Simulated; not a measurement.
# Au8Y12, LDA: a self-consistent calculation at fixed positions

Program: an electronic-structure code (development build), plane waves with its own PAW datasets. The cell is a slab in vacuum. It was generated, and needn't be a real material.

## Input

Lengths are in Å, energies in eV and positions fractional. Keys for the starting density, mixing and convergence are left out.

```yaml
crystal:
  lattice:
    - [9.025968, 0.0, 0.0]
    - [0.136618, -8.2164, 0.0]
    - [0.0, 0.0, 23.10962712]
  atoms:
    - { symbol: Au, position: [0.255504, 0.644008, 0.44428424] }
    - { symbol: Au, position: [0.465451, 0.642894, 0.57940688] }
    - { symbol: Au, position: [0.639793, 0.876676, 0.3695071] }
    - { symbol: Au, position: [0.837435, 0.86253, 0.5180158] }
    - { symbol: Au, position: [0.046336, 0.36655, 0.48302741] }
    - { symbol: Au, position: [0.229234, 0.367663, 0.63218792] }
    - { symbol: Au, position: [0.461078, 0.144913, 0.39457949] }
    - { symbol: Au, position: [0.618355, 0.142966, 0.5561307] }
    - { symbol: "Y", position: [0.167673, 0.011327, 0.46390682] }
    - { symbol: "Y", position: [0.357599, 0.001315, 0.60929451] }
    - { symbol: "Y", position: [0.55811, 0.504667, 0.39427672] }
    - { symbol: "Y", position: [0.743026, 0.49841, 0.52297067] }
    - { symbol: "Y", position: [0.826128, 0.14806, 0.44179621] }
    - { symbol: "Y", position: [0.018937, 0.174899, 0.58441273] }
    - { symbol: "Y", position: [0.155713, 0.341859, 0.36781208] }
    - { symbol: "Y", position: [0.407913, 0.353889, 0.50327514] }
    - { symbol: "Y", position: [0.516176, 0.851578, 0.48712496] }
    - { symbol: "Y", position: [0.704405, 0.825141, 0.62948734] }
    - { symbol: "Y", position: [0.914737, 0.672123, 0.40692077] }
    - { symbol: "Y", position: [0.124516, 0.643241, 0.56095065] }
kpoints:
  mp_grid: { grid: [2, 3, 1], shift: [0.5, 0.0, 0.0] }
magnetization:
  spin_polarized: false
scf:
  occupations: { method: fermi_dirac }
  lower_state_search: "off"
hamiltonian:
  pseudopotentials: { kind: paw }
  xc: lda
efield:
  axis: 3
  dipole_correction: true
basis:
  ecutwfc: 420
```

## Result

- Free energy: -147866.5198 eV per cell, -7393.3260 eV per atom (its zero depends on the PAW datasets)
- Energy extrapolated to zero smearing: -147866.0790 eV per cell
- Valence electrons: 284
- k-points at the start of the run: 3
- Spin: not polarised

Electrons near each atom are the smooth valence density's integral over a sphere (radii in Å: Au 1.40, Y 1.40). The spheres may overlap, only waves up to 11 Å⁻¹ are summed, and the values aren't ionic charges.

| Atom | Electrons |
|---|---|
| Au 1 | 17.86 |
| Au 2 | 17.91 |
| Au 3 | 17.79 |
| Au 4 | 17.90 |
| Au 5 | 18.00 |
| Au 6 | 17.80 |
| Au 7 | 17.80 |
| Au 8 | 17.86 |
| Y 9 | 8.84 |
| Y 10 | 8.83 |
| Y 11 | 8.83 |
| Y 12 | 8.88 |
| Y 13 | 8.82 |
| Y 14 | 8.86 |
| Y 15 | 8.80 |
| Y 16 | 8.89 |
| Y 17 | 8.90 |
| Y 18 | 8.83 |
| Y 19 | 8.76 |
| Y 20 | 8.78 |

Long-wave Fourier components of the smooth valence density, as its integral over the cell times exp(-iG·r), in electrons:

| h k l | d, Å | Re | Im |
|---|---|---|---|
| 0 0 1 | 23.110 | -243 | -4.07 |
| 0 0 2 | 11.555 | 142 | 5.04 |
| 1 0 0 | 9.025 | -28.0 | -8.21 |
| 1 0 1 | 8.406 | 29.6 | 8.77 |
| 1 0 -1 | 8.406 | 9.62 | 1.26 |
| 0 1 0 | 8.216 | -1.12 | -0.77 |
| 0 1 1 | 7.742 | 4.53 | -5.35 |
| 0 1 -1 | 7.742 | -0.60 | 4.42 |
| 0 0 3 | 7.703 | -35.7 | -1.83 |
| 1 0 2 | 7.112 | -8.67 | 0.30 |
| 1 0 -2 | 7.112 | 10.7 | 4.98 |
| 0 1 2 | 6.696 | -6.58 | 8.32 |
| 0 1 -2 | 6.696 | -1.38 | -2.09 |
| 1 1 0 | 6.127 | -45.9 | 28.3 |

This state isn't known to be the ground state.
